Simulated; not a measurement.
# Ta4Ge4Ce4, r2SCAN: a self-consistent calculation at fixed positions

Program: an electronic-structure code (development build), plane waves with its own PAW datasets. The cell is a known structure type with other elements put in, at an estimated volume. It was generated, and needn't be a real material.

## Input

Lengths are in Å, energies in eV and positions fractional. Keys for the starting density, mixing and convergence are left out.

```yaml
crystal:
  lattice:
    - [7.366406, 0.0, 0.0]
    - [0.0, 4.29995, 0.0]
    - [0.0, 0.0, 8.550501]
  atoms:
    - { symbol: Ta, position: [0.156, 0.25, 0.065] }
    - { symbol: Ta, position: [0.344, 0.75, 0.565] }
    - { symbol: Ta, position: [0.656, 0.25, 0.435] }
    - { symbol: Ta, position: [0.844, 0.75, 0.935] }
    - { symbol: Ge, position: [0.271, 0.25, 0.365] }
    - { symbol: Ge, position: [0.229, 0.75, 0.865] }
    - { symbol: Ge, position: [0.771, 0.25, 0.135] }
    - { symbol: Ge, position: [0.729, 0.75, 0.635] }
    - { symbol: Ce, position: [0.021, 0.25, 0.675] }
    - { symbol: Ce, position: [0.479, 0.75, 0.175] }
    - { symbol: Ce, position: [0.521, 0.25, 0.825] }
    - { symbol: Ce, position: [0.979, 0.75, 0.325] }
kpoints:
  mp_grid: { grid: [3, 4, 2], shift: [0.5, 0.0, 0.0] }
magnetization:
  spin_polarized: false
scf:
  occupations: { method: fermi_dirac }
  lower_state_search: standard
hamiltonian:
  pseudopotentials: { kind: paw }
  xc: r2scan
basis:
  ecutwfc: 500
```

## Result

- Free energy: -83350.9231 eV per cell, -6945.9103 eV per atom (its zero depends on the PAW datasets)
- Energy extrapolated to zero smearing: -83350.5635 eV per cell
- Valence electrons: 156
- k-points at the start of the run: 12
- Spin: not polarised

Electrons near each atom are the smooth valence density's integral over a sphere (radii in Å: Ta 1.40, Ge 1.40, Ce 1.40). The spheres may overlap, only waves up to 11 Å⁻¹ are summed, and the values aren't ionic charges.

| Atom | Electrons |
|---|---|
| Ta 1 | 10.97 |
| Ta 2 | 10.97 |
| Ta 3 | 10.97 |
| Ta 4 | 10.97 |
| Ge 5 | 13.20 |
| Ge 6 | 13.20 |
| Ge 7 | 13.20 |
| Ge 8 | 13.20 |
| Ce 9 | 9.37 |
| Ce 10 | 9.37 |
| Ce 11 | 9.37 |
| Ce 12 | 9.37 |

Long-wave Fourier components of the smooth valence density, as its integral over the cell times exp(-iG·r), in electrons:

| h k l | d, Å | Re | Im |
|---|---|---|---|
| 1 0 1 | 5.581 | 9.77 | 0.00 |
| 1 0 -1 | 5.581 | 9.77 | 0.00 |
| 0 0 2 | 4.275 | 2.10 | 0.00 |
| 0 1 1 | 3.841 | -23.4 | 0.00 |
| 0 1 -1 | 3.841 | 23.4 | 0.00 |
| 1 0 2 | 3.698 | 20.4 | 0.00 |
| 1 0 -2 | 3.698 | -20.4 | 0.00 |
| 2 0 0 | 3.683 | -30.3 | 0.00 |
| 1 1 1 | 3.406 | 5.76 | 0.00 |
| 1 1 -1 | 3.406 | 5.76 | 0.00 |
| 1 -1 1 | 3.406 | -5.76 | 0.00 |
| 1 -1 -1 | 3.406 | -5.76 | 0.00 |
| 2 0 1 | 3.383 | 2.29 | 0.00 |
| 2 0 -1 | 3.383 | -2.29 | 0.00 |

This state isn't known to be the ground state.
